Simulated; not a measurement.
# Y2Cl4, HSE06: a self-consistent calculation at fixed positions

Program: an electronic-structure code (development build), plane waves with its own PAW datasets. The cell is a known structure type with other elements put in, at an estimated volume. It was generated, and needn't be a real material.

## Input

Lengths are in Å, energies in eV and positions fractional. Keys for the starting density, mixing and convergence are left out.

```yaml
crystal:
  lattice:
    - [6.300741, 0.0, 0.0]
    - [0.0, 6.492591, 0.0]
    - [0.0, 0.0, 4.240884]
  atoms:
    - { symbol: "Y", position: [0.0, 0.0, 0.0] }
    - { symbol: "Y", position: [0.5, 0.5, 0.5] }
    - { symbol: Cl, position: [0.275, 0.325, 0.0] }
    - { symbol: Cl, position: [0.725, 0.675, 0.0] }
    - { symbol: Cl, position: [0.775, 0.175, 0.5] }
    - { symbol: Cl, position: [0.225, 0.825, 0.5] }
kpoints:
  mp_grid: { grid: [2, 2, 3], shift: [0, 0, 0] }
magnetization:
  spin_polarized: false
scf:
  occupations: { method: fermi_dirac }
hamiltonian:
  pseudopotentials: { kind: paw }
  xc: hse06
basis:
  ecutwfc: 420
```

## Result

The hybrid ran on the mesh above. Its free energy and density were then corrected to a 3×3×4 mesh, by adding the change that a PBE run showed between the two meshes.

- Free energy: -12033.8474 eV per cell, -2005.6412 eV per atom (its zero depends on the PAW datasets)
- Valence electrons: 50
- k-points at the start of the run: 8
- Spin: not polarised

Electrons near each atom are the smooth valence density's integral over a sphere (radii in Å: Y 1.40, Cl 1.28). The spheres may overlap, only waves up to 11 Å⁻¹ are summed, and the values aren't ionic charges.

| Atom | Electrons |
|---|---|
| Y 1 | 8.81 |
| Y 2 | 8.81 |
| Cl 3 | 6.28 |
| Cl 4 | 6.28 |
| Cl 5 | 6.28 |
| Cl 6 | 6.28 |

Long-wave Fourier components of the smooth valence density, as its integral over the cell times exp(-iG·r), in electrons:

| h k l | d, Å | Re | Im |
|---|---|---|---|
| 1 1 0 | 4.522 | 16.3 | 0.00 |
| 1 -1 0 | 4.522 | 16.3 | 0.00 |
| 0 1 1 | 3.551 | 4.55 | 0.00 |
| 0 1 -1 | 3.551 | 4.55 | 0.00 |
| 1 0 1 | 3.518 | 9.58 | 0.00 |
| 1 0 -1 | 3.518 | 9.58 | 0.00 |
| 0 2 0 | 3.246 | 2.24 | 0.00 |
| 2 0 0 | 3.150 | -3.28 | 0.00 |
| 1 1 1 | 3.093 | -12.9 | 0.00 |
| 1 1 -1 | 3.093 | -12.9 | 0.00 |
| 1 -1 1 | 3.093 | 12.9 | 0.00 |
| 1 -1 -1 | 3.093 | 12.9 | 0.00 |
| 1 2 0 | 2.886 | 10.7 | 0.00 |
| 1 -2 0 | 2.886 | -10.7 | 0.00 |

This state isn't known to be the ground state.
